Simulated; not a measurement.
# Ni6O8, a composed functional: a self-consistent calculation at fixed positions

Program: an electronic-structure code (development build), plane waves with its own PAW datasets. The cell is a known structure type with other elements put in, at an estimated volume. It was generated, and needn't be a real material.

## Input

Lengths are in Å, energies in eV and positions fractional. Keys for the starting density, mixing and convergence are left out.

```yaml
crystal:
  lattice:
    - [0.0, 3.984611, 3.984611]
    - [3.984611, 0.0, 3.984611]
    - [3.984611, 3.984611, 0.0]
  atoms:
    - { symbol: Ni, position: [0.625, 0.625, 0.625], spin: 2.0 }
    - { symbol: Ni, position: [0.125, 0.625, 0.625], spin: 2.0 }
    - { symbol: Ni, position: [0.625, 0.625, 0.125], spin: 2.0 }
    - { symbol: Ni, position: [0.625, 0.125, 0.625], spin: 2.0 }
    - { symbol: O, position: [0.388, 0.388, 0.388] }
    - { symbol: O, position: [0.414, 0.862, 0.862] }
    - { symbol: O, position: [0.388, 0.388, 0.836] }
    - { symbol: O, position: [0.862, 0.414, 0.862] }
    - { symbol: O, position: [0.836, 0.388, 0.388] }
    - { symbol: O, position: [0.862, 0.862, 0.862] }
    - { symbol: O, position: [0.388, 0.836, 0.388] }
    - { symbol: O, position: [0.862, 0.862, 0.414] }
    - { symbol: Ni, position: [0.0, 0.0, 0.0], spin: 2.0 }
    - { symbol: Ni, position: [0.25, 0.25, 0.25], spin: 2.0 }
kpoints:
  mp_grid: { grid: [4, 4, 4], shift: [0.0, 0.0, 0.0] }
magnetization:
  spin_polarized: true
scf:
  occupations: { method: gaussian, width: 0.024 }
hamiltonian:
  pseudopotentials: { kind: paw }
  xc: { exchange: { slater: 0.76, b88: 0.24 }, correlation: pbe }
basis:
  ecutwfc: 420
```

## Result

- Free energy: -39021.1420 eV per cell, -2787.2244 eV per atom (its zero depends on the PAW datasets)
- Energy extrapolated to zero smearing: -39021.1402 eV per cell
- Valence electrons: 156
- k-points at the start of the run: 8
- Spin: collinear
- Total spin moment of the cell: about 0.1 μB

Electrons near each atom are the smooth valence density's integral over a sphere (radii in Å: Ni 1.38, O 0.95). The spheres may overlap, only waves up to 11 Å⁻¹ are summed, and the values aren't ionic charges. The spin moments are the program's own, from other spheres that don't overlap.

| Atom | Electrons | Spin moment, μB |
|---|---|---|
| Ni 1 | 19.02 | -0.37 |
| Ni 2 | 19.02 | -0.37 |
| Ni 3 | 19.02 | -0.37 |
| Ni 4 | 19.02 | -0.37 |
| O 5 | 5.67 | 0.00 |
| O 6 | 5.67 | 0.00 |
| O 7 | 5.67 | 0.00 |
| O 8 | 5.67 | 0.00 |
| O 9 | 5.67 | 0.00 |
| O 10 | 5.67 | 0.00 |
| O 11 | 5.67 | 0.00 |
| O 12 | 5.67 | 0.00 |
| Ni 13 | 18.14 | 0.79 |
| Ni 14 | 18.14 | 0.79 |

Long-wave Fourier components of the smooth valence density, as its integral over the cell times exp(-iG·r), in electrons:

| h k l | d, Å | Re | Im |
|---|---|---|---|
| 0 0 1 | 4.601 | -10.0 | 10.0 |
| 0 1 0 | 4.601 | -10.0 | 10.0 |
| 1 0 0 | 4.601 | -10.0 | 10.0 |
| 1 1 1 | 4.601 | -10.0 | -10.0 |
| 0 1 -1 | 2.817 | 27.0 | 0.00 |
| 1 0 -1 | 2.817 | 27.0 | 0.00 |
| 1 1 2 | 2.817 | 27.0 | 0.00 |
| 1 2 1 | 2.817 | 27.0 | 0.00 |
| 1 -1 0 | 2.817 | 27.0 | 0.00 |
| 2 1 1 | 2.817 | 27.0 | 0.00 |
| 0 1 2 | 2.403 | 27.9 | 27.9 |
| 0 2 1 | 2.403 | 27.9 | 27.9 |
| 1 0 2 | 2.403 | 27.9 | 27.9 |
| 1 1 -1 | 2.403 | 27.9 | -27.9 |

This state isn't known to be the ground state.
